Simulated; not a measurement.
# Ge2PtSi2, PBE: a self-consistent calculation at fixed positions

Program: an electronic-structure code (development build), plane waves with its own PAW datasets. The cell is a known structure type with other elements put in, then strained and with its atoms displaced. It was generated, and needn't be a real material.

## Input

Lengths are in Å, energies in eV and positions fractional. Keys for the starting density, mixing and convergence are left out.

```yaml
crystal:
  lattice:
    - [-0.030743, 4.12436, 0.097461]
    - [4.234231, -0.030743, -0.120144]
    - [2.239277, 1.935241, -4.790572]
  atoms:
    - { symbol: Ge, position: [0.821378, 0.213934, 0.499006] }
    - { symbol: Ge, position: [0.261346, 0.787968, 0.515241] }
    - { symbol: Pt, position: [0.998137, 0.994034, 0.988913] }
    - { symbol: Si, position: [0.417998, 0.40274, 0.257172] }
    - { symbol: Si, position: [0.624997, 0.574847, 0.772195] }
kpoints:
  mp_grid: { grid: [5, 5, 4], shift: [0.5, 0.5, 0.0] }
magnetization:
  spin_polarized: false
scf:
  occupations: { method: fermi_dirac }
  lower_state_search: "off"
hamiltonian:
  pseudopotentials: { kind: paw }
  xc: pbe
basis:
  ecutwfc: 420
```

## Result

- Free energy: -22381.6866 eV per cell, -4476.3373 eV per atom (its zero depends on the PAW datasets)
- Energy extrapolated to zero smearing: -22381.6497 eV per cell
- Valence electrons: 54
- k-points at the start of the run: 51
- Spin: not polarised

Electrons near each atom are the smooth valence density's integral over a sphere (radii in Å: Ge 1.40, Pt 1.40, Si 1.40). The spheres may overlap, only waves up to 11 Å⁻¹ are summed, and the values aren't ionic charges.

| Atom | Electrons |
|---|---|
| Ge 1 | 13.25 |
| Ge 2 | 13.25 |
| Pt 3 | 16.76 |
| Si 4 | 3.63 |
| Si 5 | 3.55 |

Long-wave Fourier components of the smooth valence density, as its integral over the cell times exp(-iG·r), in electrons:

| h k l | d, Å | Re | Im |
|---|---|---|---|
| 0 0 1 | 4.769 | -8.69 | 2.04 |
| 0 1 1 | 3.950 | 4.99 | 1.79 |
| 1 0 0 | 3.848 | 14.2 | -0.53 |
| 0 1 0 | 3.787 | 15.0 | 0.23 |
| 1 0 1 | 3.721 | 7.87 | 2.44 |
| 1 -1 0 | 2.970 | -4.14 | 3.72 |
| 1 1 1 | 2.933 | -5.59 | 6.80 |
| 0 1 2 | 2.614 | 16.1 | 1.01 |
| 1 -1 -1 | 2.608 | 24.7 | -4.16 |
| 1 0 -1 | 2.576 | 5.89 | 0.33 |
| 1 1 2 | 2.505 | 24.5 | -4.17 |
| 1 1 0 | 2.491 | 25.7 | -4.09 |
| 0 1 -1 | 2.475 | 6.28 | -0.33 |
| 1 0 2 | 2.463 | 10.7 | 0.65 |

This state isn't known to be the ground state.
